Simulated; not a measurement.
# VNa4P2, r2SCAN: a self-consistent calculation at fixed positions

Program: an electronic-structure code (development build), plane waves with its own PAW datasets. The cell is a known structure type with other elements put in, at an estimated volume. It was generated, and needn't be a real material.

## Input

Lengths are in Å, energies in eV and positions fractional. Keys for the starting density, mixing and convergence are left out.

```yaml
crystal:
  lattice:
    - [2.78379557, 4.82167562, 0.0]
    - [-2.78379557, 4.82167562, 0.0]
    - [-2.78379557, 1.60722152, 8.81511168]
  atoms:
    - { symbol: V, position: [0.0, 0.0, 0.0] }
    - { symbol: Na, position: [0.3921, 0.2158, 0.1763] }
    - { symbol: Na, position: [0.6079, 0.7842, 0.8237] }
    - { symbol: P, position: [0.0884, 0.8232, 0.2652] }
    - { symbol: P, position: [0.9116, 0.1768, 0.7348] }
    - { symbol: Na, position: [0.208, 0.584, 0.624] }
    - { symbol: Na, position: [0.792, 0.416, 0.376] }
kpoints:
  mp_grid: { grid: [4, 4, 2], shift: [0.0, 0.0, 0.0] }
magnetization:
  spin_polarized: false
scf:
  occupations: { method: fermi_dirac }
  lower_state_search: "off"
hamiltonian:
  pseudopotentials: { kind: paw }
  xc: r2scan
basis:
  ecutwfc: 500
```

## Result

- Free energy: -10389.7430 eV per cell, -1484.2490 eV per atom (its zero depends on the PAW datasets)
- Energy extrapolated to zero smearing: -10389.6181 eV per cell
- Valence electrons: 59
- k-points at the start of the run: 14
- Spin: not polarised

Electrons near each atom are the smooth valence density's integral over a sphere (radii in Å: V 1.40, Na 1.40, P 1.39). The spheres may overlap, only waves up to 11 Å⁻¹ are summed, and the values aren't ionic charges.

| Atom | Electrons |
|---|---|
| V 1 | 11.82 |
| Na 2 | 8.16 |
| Na 3 | 8.16 |
| P 4 | 4.34 |
| P 5 | 4.34 |
| Na 6 | 8.13 |
| Na 7 | 8.13 |

Long-wave Fourier components of the smooth valence density, as its integral over the cell times exp(-iG·r), in electrons:

| h k l | d, Å | Re | Im |
|---|---|---|---|
| 0 0 1 | 8.815 | 6.90 | 0.00 |
| 1 1 0 | 4.744 | 8.67 | 0.00 |
| 0 1 1 | 4.744 | 8.67 | 0.00 |
| 1 0 0 | 4.744 | 8.67 | 0.00 |
| 0 1 0 | 4.530 | 3.45 | 0.00 |
| 1 0 -1 | 4.530 | 3.46 | 0.00 |
| 1 1 1 | 4.530 | 3.46 | 0.00 |
| 0 0 2 | 4.408 | -5.17 | 0.00 |
| 1 1 -1 | 3.896 | 0.04 | 0.00 |
| 1 0 1 | 3.896 | 0.04 | 0.00 |
| 0 1 2 | 3.896 | 0.03 | 0.00 |
| 0 1 -1 | 3.563 | 31.8 | 0.00 |
| 1 0 -2 | 3.563 | 31.8 | 0.00 |
| 1 1 2 | 3.563 | 31.8 | 0.00 |

This state isn't known to be the ground state.
